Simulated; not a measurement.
# Au6Sc2Sr2, PBE: a self-consistent calculation at fixed positions

Program: an electronic-structure code (development build), plane waves with its own PAW datasets. The cell is disordered. It was generated, and needn't be a real material.

## Input

Lengths are in Å, energies in eV and positions fractional. Keys for the starting density, mixing and convergence are left out.

```yaml
crystal:
  lattice:
    - [6.209933, -0.205059, 0.064595]
    - [0.46338, 6.541517, -0.254375]
    - [0.068725, -0.037481, 5.625906]
  atoms:
    - { symbol: Au, position: [0.450873, 0.197063, 0.598845] }
    - { symbol: Au, position: [0.298647, 0.479525, 0.910159] }
    - { symbol: Au, position: [0.563978, 0.249238, 0.153939] }
    - { symbol: Au, position: [0.833748, 0.926841, 0.122726] }
    - { symbol: Au, position: [0.811264, 0.557, 0.360683] }
    - { symbol: Au, position: [0.570489, 0.724256, 0.713173] }
    - { symbol: Sc, position: [0.119815, 0.23403, 0.260749] }
    - { symbol: Sc, position: [0.391338, 0.843829, 0.16863] }
    - { symbol: Sr, position: [0.103392, 0.821311, 0.642354] }
    - { symbol: Sr, position: [0.889666, 0.289867, 0.768037] }
kpoints:
  mp_grid: { grid: [3, 3, 3], shift: [0.5, 0.0, 0.0] }
magnetization:
  spin_polarized: false
scf:
  occupations: { method: fermi_dirac }
  lower_state_search: "off"
hamiltonian:
  pseudopotentials: { kind: paw }
  xc: pbe
basis:
  ecutwfc: 420
```

## Result

- Free energy: -90258.3064 eV per cell, -9025.8306 eV per atom (its zero depends on the PAW datasets)
- Energy extrapolated to zero smearing: -90258.1974 eV per cell
- Valence electrons: 156
- k-points at the start of the run: 14
- Spin: not polarised

Electrons near each atom are the smooth valence density's integral over a sphere (radii in Å: Au 1.40, Sc 1.40, Sr 1.40). The spheres may overlap, only waves up to 11 Å⁻¹ are summed, and the values aren't ionic charges.

| Atom | Electrons |
|---|---|
| Au 1 | 17.89 |
| Au 2 | 18.05 |
| Au 3 | 18.02 |
| Au 4 | 17.89 |
| Au 5 | 17.92 |
| Au 6 | 17.91 |
| Sc 7 | 9.58 |
| Sc 8 | 9.46 |
| Sr 9 | 8.16 |
| Sr 10 | 8.19 |

Long-wave Fourier components of the smooth valence density, as its integral over the cell times exp(-iG·r), in electrons:

| h k l | d, Å | Re | Im |
|---|---|---|---|
| 0 1 0 | 6.551 | -6.95 | -7.07 |
| 1 0 0 | 6.207 | -25.0 | 10.8 |
| 0 0 1 | 5.619 | 7.29 | -6.65 |
| 1 1 0 | 4.595 | -9.58 | 12.9 |
| 1 -1 0 | 4.422 | 12.3 | -4.49 |
| 0 1 -1 | 4.364 | 12.3 | 9.11 |
| 1 0 1 | 4.218 | 16.1 | -18.7 |
| 0 1 1 | 4.173 | -6.28 | -11.1 |
| 1 0 -1 | 4.116 | -18.2 | 8.09 |
| 1 1 -1 | 3.581 | 14.4 | 18.1 |
| 1 -1 1 | 3.559 | -12.2 | 32.3 |
| 1 1 1 | 3.533 | 18.8 | 27.9 |
| 1 -1 -1 | 3.397 | 21.4 | 26.8 |
| 0 2 0 | 3.276 | -21.8 | 4.32 |

This state isn't known to be the ground state.
